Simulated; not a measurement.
# Sr2Ge2O6, a composed functional: a self-consistent calculation at fixed positions

Program: an electronic-structure code (development build), plane waves with its own PAW datasets. The cell is strained, with displaced atoms. It was generated, and needn't be a real material.

## Input

Lengths are in Å, energies in eV and positions fractional. Keys for the starting density, mixing and convergence are left out.

```yaml
crystal:
  lattice:
    - [3.647029, 0.000256, -3.6652]
    - [0.001709, 3.677193, 0.001453]
    - [3.657352, 0.003162, 3.675523]
  atoms:
    - { symbol: Sr, position: [0.001856, 0.981388, 0.975948] }
    - { symbol: Sr, position: [0.456481, 0.056984, 0.527567] }
    - { symbol: Ge, position: [0.976872, 0.527747, 0.507426] }
    - { symbol: Ge, position: [0.496954, 0.482023, 0.010887] }
    - { symbol: O, position: [0.227711, 0.45349, 0.780083] }
    - { symbol: O, position: [0.690703, 0.437289, 0.315916] }
    - { symbol: O, position: [0.010196, 0.970487, 0.496107] }
    - { symbol: O, position: [0.482578, 0.992477, 0.034311] }
    - { symbol: O, position: [0.251503, 0.524645, 0.237639] }
    - { symbol: O, position: [0.731571, 0.527849, 0.748965] }
kpoints:
  mp_grid: { grid: [4, 5, 4], shift: [0.0, 0.0, 0.5] }
magnetization:
  spin_polarized: false
scf:
  occupations: { method: fermi_dirac }
  lower_state_search: "off"
hamiltonian:
  pseudopotentials: { kind: paw }
  xc:
    exchange: { pbe: { weight: 1.0, kappa: 0.598, mu: 0.1868 } }
    correlation: pbe
basis:
  ecutwfc: 420
```

## Result

- Free energy: -18983.5790 eV per cell, -1898.3579 eV per atom (its zero depends on the PAW datasets)
- Energy extrapolated to zero smearing: -18983.5790 eV per cell
- Valence electrons: 84
- k-points at the start of the run: 40
- Spin: not polarised

Electrons near each atom are the smooth valence density's integral over a sphere (radii in Å: Sr 1.40, Ge 1.40, O 0.95). The spheres may overlap, only waves up to 11 Å⁻¹ are summed, and the values aren't ionic charges.

| Atom | Electrons |
|---|---|
| Sr 1 | 8.34 |
| Sr 2 | 8.49 |
| Ge 3 | 15.31 |
| Ge 4 | 15.42 |
| O 5 | 5.89 |
| O 6 | 5.88 |
| O 7 | 5.96 |
| O 8 | 5.87 |
| O 9 | 5.89 |
| O 10 | 5.90 |

Long-wave Fourier components of the smooth valence density, as its integral over the cell times exp(-iG·r), in electrons:

| h k l | d, Å | Re | Im |
|---|---|---|---|
| 0 0 1 | 5.185 | -0.93 | 1.15 |
| 1 0 0 | 5.170 | -1.82 | -1.98 |
| 0 1 0 | 3.677 | -18.8 | -1.27 |
| 1 0 -1 | 3.670 | -17.7 | -7.57 |
| 1 0 1 | 3.652 | -19.3 | 0.19 |
| 0 1 1 | 3.001 | 0.41 | -0.53 |
| 0 1 -1 | 2.998 | 0.98 | -0.88 |
| 1 1 0 | 2.997 | 1.62 | 3.10 |
| 1 -1 0 | 2.997 | 2.36 | -8.56 |
| 1 -1 -1 | 2.599 | 15.2 | 4.91 |
| 1 1 -1 | 2.597 | 13.9 | 7.60 |
| 0 0 2 | 2.592 | 17.7 | 0.18 |
| 1 1 1 | 2.592 | 17.0 | -3.45 |
| 1 -1 1 | 2.590 | 16.6 | 9.50 |

This state isn't known to be the ground state.
